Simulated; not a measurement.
# Cu4Zn2Si2S7Se, r2SCAN: a self-consistent calculation at fixed positions

Program: an electronic-structure code (development build), plane waves with its own PAW datasets. The cell is a crystal's, with a point defect. It was generated, and needn't be a real material.

## Input

Lengths are in Å, energies in eV and positions fractional. Keys for the starting density, mixing and convergence are left out.

```yaml
crystal:
  lattice:
    - [7.485187, -0.019259, 0.003785]
    - [-0.016573, 6.406128, -0.017423]
    - [0.003124, -0.016713, 6.123694]
  atoms:
    - { symbol: Cu, position: [0.270583, 0.173554, 0.339981] }
    - { symbol: Cu, position: [0.233715, 0.819371, 0.82575] }
    - { symbol: Cu, position: [0.753657, 0.173184, 0.339947] }
    - { symbol: Cu, position: [0.725692, 0.838827, 0.843145] }
    - { symbol: Zn, position: [0.016767, 0.363239, 0.857693] }
    - { symbol: Zn, position: [0.486525, 0.683577, 0.35073] }
    - { symbol: Si, position: [0.00979, 0.700721, 0.360769] }
    - { symbol: Si, position: [0.473269, 0.330576, 0.836017] }
    - { symbol: S, position: [0.006937, 0.369103, 0.448439] }
    - { symbol: S, position: [0.506524, 0.691688, 0.944066] }
    - { symbol: S, position: [0.014582, 0.697812, 0.005581] }
    - { symbol: S, position: [0.490885, 0.32227, 0.48436] }
    - { symbol: S, position: [0.282188, 0.169237, 0.976039] }
    - { symbol: S, position: [0.237578, 0.818661, 0.463037] }
    - { symbol: Se, position: [0.731656, 0.163213, 0.957255] }
    - { symbol: S, position: [0.78627, 0.809471, 0.419758] }
kpoints:
  mp_grid: { grid: [3, 3, 3], shift: [0.0, 0.5, 0.0] }
magnetization:
  spin_polarized: false
scf:
  occupations: { method: fermi_dirac }
  lower_state_search: "off"
hamiltonian:
  pseudopotentials: { kind: paw }
  xc: r2scan
basis:
  ecutwfc: 500
```

## Result

- Free energy: -46280.1769 eV per cell, -2892.5111 eV per atom (its zero depends on the PAW datasets)
- Energy extrapolated to zero smearing: -46280.1766 eV per cell
- Valence electrons: 166
- k-points at the start of the run: 14
- Spin: not polarised

Electrons near each atom are the smooth valence density's integral over a sphere (radii in Å: Cu 1.40, Zn 1.40, Si 1.40, S 1.32, Se 1.40). The spheres may overlap, only waves up to 11 Å⁻¹ are summed, and the values aren't ionic charges.

| Atom | Electrons |
|---|---|
| Cu 1 | 18.90 |
| Cu 2 | 18.95 |
| Cu 3 | 18.64 |
| Cu 4 | 19.04 |
| Zn 5 | 11.20 |
| Zn 6 | 11.35 |
| Si 7 | 4.70 |
| Si 8 | 3.92 |
| S 9 | 5.49 |
| S 10 | 5.66 |
| S 11 | 5.65 |
| S 12 | 5.66 |
| S 13 | 5.70 |
| S 14 | 5.82 |
| Se 15 | 15.36 |
| S 16 | 5.77 |

Long-wave Fourier components of the smooth valence density, as its integral over the cell times exp(-iG·r), in electrons:

| h k l | d, Å | Re | Im |
|---|---|---|---|
| 1 0 0 | 7.485 | -3.92 | 6.00 |
| 0 1 0 | 6.406 | 24.3 | -4.77 |
| 0 0 1 | 6.124 | 8.64 | 1.08 |
| 1 -1 0 | 4.879 | -13.9 | 15.7 |
| 1 1 0 | 4.855 | 3.36 | 0.51 |
| 1 0 1 | 4.742 | 6.29 | 20.1 |
| 1 0 -1 | 4.737 | 7.34 | 1.15 |
| 0 1 -1 | 4.439 | 35.5 | 11.0 |
| 0 1 1 | 4.415 | -24.6 | 11.0 |
| 1 -1 1 | 3.825 | -14.8 | -2.12 |
| 1 1 -1 | 3.811 | 0.65 | 8.43 |
| 1 -1 -1 | 3.807 | -7.88 | 16.1 |
| 1 1 1 | 3.798 | -1.81 | 3.37 |
| 2 0 0 | 3.743 | -48.5 | -4.43 |

This state isn't known to be the ground state.
